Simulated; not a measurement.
# Fe2Se8Sc4, PBE: a self-consistent calculation at fixed positions

Program: an electronic-structure code (development build), plane waves with its own PAW datasets. The cell is a known structure type with other elements put in, at an estimated volume. It was generated, and needn't be a real material.

## Input

Lengths are in Å, energies in eV and positions fractional. Keys for the starting density, mixing and convergence are left out.

```yaml
crystal:
  lattice:
    - [0.0, 5.524326, 5.524326]
    - [5.524326, 0.0, 5.524326]
    - [5.524326, 5.524326, 0.0]
  atoms:
    - { symbol: Fe, position: [0.125, 0.125, 0.125] }
    - { symbol: Fe, position: [0.875, 0.875, 0.875] }
    - { symbol: Se, position: [0.2554, 0.2554, 0.2554] }
    - { symbol: Se, position: [0.2662, 0.7446, 0.7446] }
    - { symbol: Se, position: [0.2554, 0.2554, 0.7338] }
    - { symbol: Se, position: [0.7446, 0.2662, 0.7446] }
    - { symbol: Se, position: [0.7338, 0.2554, 0.2554] }
    - { symbol: Se, position: [0.7446, 0.7446, 0.7446] }
    - { symbol: Se, position: [0.2554, 0.7338, 0.2554] }
    - { symbol: Se, position: [0.7446, 0.7446, 0.2662] }
    - { symbol: Sc, position: [0.5, 0.5, 0.5] }
    - { symbol: Sc, position: [0.0, 0.5, 0.5] }
    - { symbol: Sc, position: [0.5, 0.5, 0.0] }
    - { symbol: Sc, position: [0.5, 0.0, 0.5] }
kpoints:
  mp_grid: { grid: [3, 3, 3], shift: [0.0, 0.0, 0.0] }
magnetization:
  spin_polarized: false
scf:
  occupations: { method: gaussian, width: 0.0584 }
  lower_state_search: "off"
hamiltonian:
  pseudopotentials: { kind: paw }
  xc: pbe
basis:
  ecutwfc: 420
```

## Result

- Free energy: -61270.2269 eV per cell, -4376.4448 eV per atom (its zero depends on the PAW datasets)
- Energy extrapolated to zero smearing: -61270.2163 eV per cell
- Valence electrons: 204
- k-points at the start of the run: 4
- Spin: not polarised

Electrons near each atom are the smooth valence density's integral over a sphere (radii in Å: Fe 1.40, Se 1.40, Sc 1.40). The spheres may overlap, only waves up to 11 Å⁻¹ are summed, and the values aren't ionic charges.

| Atom | Electrons |
|---|---|
| Fe 1 | 15.31 |
| Fe 2 | 15.31 |
| Se 3 | 15.12 |
| Se 4 | 15.12 |
| Se 5 | 15.12 |
| Se 6 | 15.12 |
| Se 7 | 15.12 |
| Se 8 | 15.12 |
| Se 9 | 15.12 |
| Se 10 | 15.12 |
| Sc 11 | 9.52 |
| Sc 12 | 9.52 |
| Sc 13 | 9.52 |
| Sc 14 | 9.52 |

Long-wave Fourier components of the smooth valence density, as its integral over the cell times exp(-iG·r), in electrons:

| h k l | d, Å | Re | Im |
|---|---|---|---|
| 0 0 1 | 6.379 | -3.96 | 0.00 |
| 0 1 0 | 6.379 | -3.96 | 0.00 |
| 1 0 0 | 6.379 | -3.96 | 0.00 |
| 1 1 1 | 6.379 | 3.96 | 0.00 |
| 0 1 -1 | 3.906 | 26.1 | 0.00 |
| 1 0 -1 | 3.906 | 26.1 | 0.00 |
| 1 1 2 | 3.906 | -26.1 | 0.00 |
| 1 2 1 | 3.906 | -26.1 | 0.00 |
| 1 -1 0 | 3.906 | 26.1 | 0.00 |
| 2 1 1 | 3.906 | -26.1 | 0.00 |
| 0 1 2 | 3.331 | -29.0 | 0.00 |
| 0 2 1 | 3.331 | -29.0 | 0.00 |
| 1 0 2 | 3.331 | -29.0 | 0.00 |
| 1 1 -1 | 3.331 | 29.0 | 0.00 |

This state isn't known to be the ground state.
